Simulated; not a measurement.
# F6CoSn, r2SCAN +U: a self-consistent calculation at fixed positions

Program: an electronic-structure code (development build), plane waves with its own PAW datasets. The cell is strained, with displaced atoms. It was generated, and needn't be a real material.

## Input

Lengths are in Å, energies in eV and positions fractional. Keys for the starting density, mixing and convergence are left out.

```yaml
crystal:
  lattice:
    - [5.102512, 0.027676, 0.050151]
    - [-2.527288, 4.378079, -0.100079]
    - [0.028719, -3.00513, 4.41113]
  atoms:
    - { symbol: F, position: [0.451084, 0.227363, 0.235189] }
    - { symbol: F, position: [0.043174, 0.438797, 0.234235] }
    - { symbol: F, position: [0.77872, 0.753841, 0.269217] }
    - { symbol: F, position: [0.600739, 0.761355, 0.744012] }
    - { symbol: F, position: [0.969877, 0.529464, 0.747194] }
    - { symbol: F, position: [0.212104, 0.175394, 0.74149] }
    - { symbol: Co, position: [0.519319, 0.025524, 0.510893] }
    - { symbol: Sn, position: [0.000378, 0.971393, 0.998813] }
kpoints:
  mp_grid: { grid: [4, 5, 4], shift: [0.5, 0.5, 0.5] }
magnetization:
  spin_polarized: true
scf:
  occupations: { method: fermi_dirac }
hamiltonian:
  pseudopotentials: { kind: paw }
  xc: r2scan
  hubbard: { projectors: atomic, sites: [{ species: Co, l: d, u_eff: 1.28 }] }
basis:
  ecutwfc: 500
```

## Result

- Free energy: -16028.9010 eV per cell, -2003.6126 eV per atom (its zero depends on the PAW datasets)
- Energy extrapolated to zero smearing: -16028.9010 eV per cell
- Valence electrons: 73
- k-points at the start of the run: 40
- Spin: collinear
- Total spin moment of the cell: about 3.0 μB

Electrons near each atom are the smooth valence density's integral over a sphere (radii in Å: F 0.96, Co 1.39, Sn 1.40). The spheres may overlap, only waves up to 11 Å⁻¹ are summed, and the values aren't ionic charges. The spin moments are the program's own, from other spheres that don't overlap.

| Atom | Electrons | Spin moment, μB |
|---|---|---|
| F 1 | 6.73 | 0.02 |
| F 2 | 6.76 | 0.01 |
| F 3 | 6.68 | 0.03 |
| F 4 | 6.78 | 0.01 |
| F 5 | 6.81 | 0.02 |
| F 6 | 6.72 | 0.03 |
| Co 7 | 15.59 | 2.68 |
| Sn 8 | 12.95 | 0.00 |

Eigenvalues of the Hubbard occupation matrices (spin up; spin down):

- Co 7 3d: 1.00 1.00 1.00 1.00 1.00; 0.03 0.09 0.12 1.00 1.00

Long-wave Fourier components of the smooth valence density, as the integral over the cell of the density times exp(-iG·r), in electrons:

| h k l | d, Å | Re | Im |
|---|---|---|---|
| 0 0 1 | 4.359 | -4.21 | 1.12 |
| 0 1 -1 | 4.206 | -0.64 | -0.41 |
| 1 0 0 | 4.198 | -0.21 | 3.03 |
| 1 -1 0 | 4.118 | 1.68 | -4.05 |
| 1 -1 1 | 3.705 | 16.3 | -0.80 |
| 1 0 -1 | 3.669 | 18.8 | -3.01 |
| 0 1 0 | 3.587 | 14.7 | -0.97 |
| 0 1 -2 | 2.667 | 27.6 | 0.57 |
| 1 0 1 | 2.631 | 21.5 | -1.77 |
| 1 -1 -1 | 2.579 | 21.0 | -1.32 |
| 1 1 -1 | 2.551 | 6.33 | -0.64 |
| 2 -1 0 | 2.551 | 5.74 | 1.42 |
| 1 -2 1 | 2.526 | 4.92 | 4.05 |
| 1 -1 2 | 2.282 | -8.64 | 2.34 |

This state isn't known to be the ground state.
